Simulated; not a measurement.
# RbGdS2, PBE: a self-consistent calculation at fixed positions

Program: an electronic-structure code (development build), plane waves with its own PAW datasets. The cell is strained, with displaced atoms. It was generated, and needn't be a real material.

## Input

Lengths are in Å, energies in eV and positions fractional. Keys for the starting density, mixing and convergence are left out.

```yaml
crystal:
  lattice:
    - [4.083295, 0.00749, 0.005537]
    - [-2.035161, 3.540377, 0.017737]
    - [-2.029182, 1.221693, 7.636466]
  atoms:
    - { symbol: Rb, position: [0.001686, 0.014392, 0.988668] }
    - { symbol: Gd, position: [0.48877, 0.491633, 0.498472] }
    - { symbol: S, position: [0.239974, 0.762232, 0.697763] }
    - { symbol: S, position: [0.766558, 0.222457, 0.301232] }
kpoints:
  mp_grid: { grid: [5, 5, 3], shift: [0.5, 0.0, 0.5] }
magnetization:
  spin_polarized: false
scf:
  occupations: { method: fermi_dirac }
  lower_state_search: "off"
hamiltonian:
  pseudopotentials: { kind: paw }
  xc: pbe
basis:
  ecutwfc: 420
```

## Result

- Free energy: -14403.6470 eV per cell, -3600.9118 eV per atom (its zero depends on the PAW datasets)
- Energy extrapolated to zero smearing: -14403.2322 eV per cell
- Valence electrons: 39
- k-points at the start of the run: 38
- Spin: not polarised

Electrons near each atom are the smooth valence density's integral over a sphere (radii in Å: Rb 1.40, Gd 1.40, S 1.32). The spheres may overlap, only waves up to 11 Å⁻¹ are summed, and the values aren't ionic charges.

| Atom | Electrons |
|---|---|
| Rb 1 | 7.49 |
| Gd 2 | 15.78 |
| S 3 | 5.36 |
| S 4 | 5.34 |

Long-wave Fourier components of the smooth valence density, as its integral over the cell times exp(-iG·r), in electrons:

| h k l | d, Å | Re | Im |
|---|---|---|---|
| 0 0 1 | 7.632 | -11.9 | 0.38 |
| 0 0 2 | 3.816 | 11.8 | 0.96 |
| 1 0 0 | 3.506 | -6.18 | -0.91 |
| 0 1 0 | 3.496 | -5.92 | -1.02 |
| 1 -1 -1 | 3.493 | -5.97 | -0.11 |
| 0 1 1 | 3.397 | 9.97 | 0.30 |
| 1 0 -1 | 3.377 | 9.99 | 0.47 |
| 1 -1 0 | 3.372 | 9.97 | 1.03 |
| 1 0 1 | 3.024 | 19.8 | 1.01 |
| 1 -1 -2 | 3.011 | 19.6 | -0.64 |
| 0 1 -1 | 2.998 | 19.4 | 0.00 |
| 0 1 2 | 2.818 | -3.71 | -0.40 |
| 1 -1 1 | 2.792 | -3.75 | 0.12 |
| 1 0 -2 | 2.792 | -3.61 | -1.15 |

This state isn't known to be the ground state.
